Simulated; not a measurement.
# Cr6I2, r2SCAN: a self-consistent calculation at fixed positions

Program: an electronic-structure code (development build), plane waves with its own PAW datasets. The cell is a known structure type with other elements put in, at an estimated volume. It was generated, and needn't be a real material.

## Input

Lengths are in Å, energies in eV and positions fractional. Keys for the starting density, mixing and convergence are left out.

```yaml
crystal:
  lattice:
    - [5.512878, 0.0, 0.0]
    - [0.0, 5.512878, 0.0]
    - [0.0, 0.0, 5.512878]
  atoms:
    - { symbol: Cr, position: [0.25, 0.0, 0.5] }
    - { symbol: Cr, position: [0.5, 0.75, 0.0] }
    - { symbol: Cr, position: [0.75, 0.0, 0.5] }
    - { symbol: Cr, position: [0.5, 0.25, 0.0] }
    - { symbol: Cr, position: [0.0, 0.5, 0.75] }
    - { symbol: Cr, position: [0.0, 0.5, 0.25] }
    - { symbol: I, position: [0.0, 0.0, 0.0] }
    - { symbol: I, position: [0.5, 0.5, 0.5] }
kpoints:
  mp_grid: { grid: [3, 3, 3], shift: [0.0, 0.0, 0.0] }
magnetization:
  spin_polarized: false
scf:
  occupations: { method: gaussian, width: 0.0537 }
  lower_state_search: "off"
hamiltonian:
  pseudopotentials: { kind: paw }
  xc: r2scan
basis:
  ecutwfc: 500
```

## Result

- Free energy: -35333.7058 eV per cell, -4416.7132 eV per atom (its zero depends on the PAW datasets)
- Energy extrapolated to zero smearing: -35333.6957 eV per cell
- Valence electrons: 118
- k-points at the start of the run: 4
- Spin: not polarised

Electrons near each atom are the smooth valence density's integral over a sphere (radii in Å: Cr 1.40, I 1.40). The spheres may overlap, only waves up to 11 Å⁻¹ are summed, and the values aren't ionic charges.

| Atom | Electrons |
|---|---|
| Cr 1 | 12.86 |
| Cr 2 | 12.86 |
| Cr 3 | 12.86 |
| Cr 4 | 12.86 |
| Cr 5 | 12.86 |
| Cr 6 | 12.86 |
| I 7 | 14.99 |
| I 8 | 14.99 |

Long-wave Fourier components of the smooth valence density, as its integral over the cell times exp(-iG·r), in electrons:

| h k l | d, Å | Re | Im |
|---|---|---|---|
| 0 1 1 | 3.898 | 2.47 | 0.00 |
| 0 1 -1 | 3.898 | 2.47 | 0.00 |
| 1 0 1 | 3.898 | 2.47 | 0.00 |
| 1 0 -1 | 3.898 | 2.47 | 0.00 |
| 1 1 0 | 3.898 | 2.47 | 0.00 |
| 1 -1 0 | 3.898 | 2.47 | 0.00 |
| 0 0 2 | 2.756 | 36.4 | 0.00 |
| 0 2 0 | 2.756 | 36.4 | 0.00 |
| 2 0 0 | 2.756 | 36.4 | 0.00 |
| 0 1 2 | 2.465 | 32.0 | 0.00 |
| 0 1 -2 | 2.465 | 32.0 | 0.00 |
| 0 2 1 | 2.465 | -32.0 | 0.00 |
| 0 2 -1 | 2.465 | -32.0 | 0.00 |
| 1 0 2 | 2.465 | -32.0 | 0.00 |

This state isn't known to be the ground state.
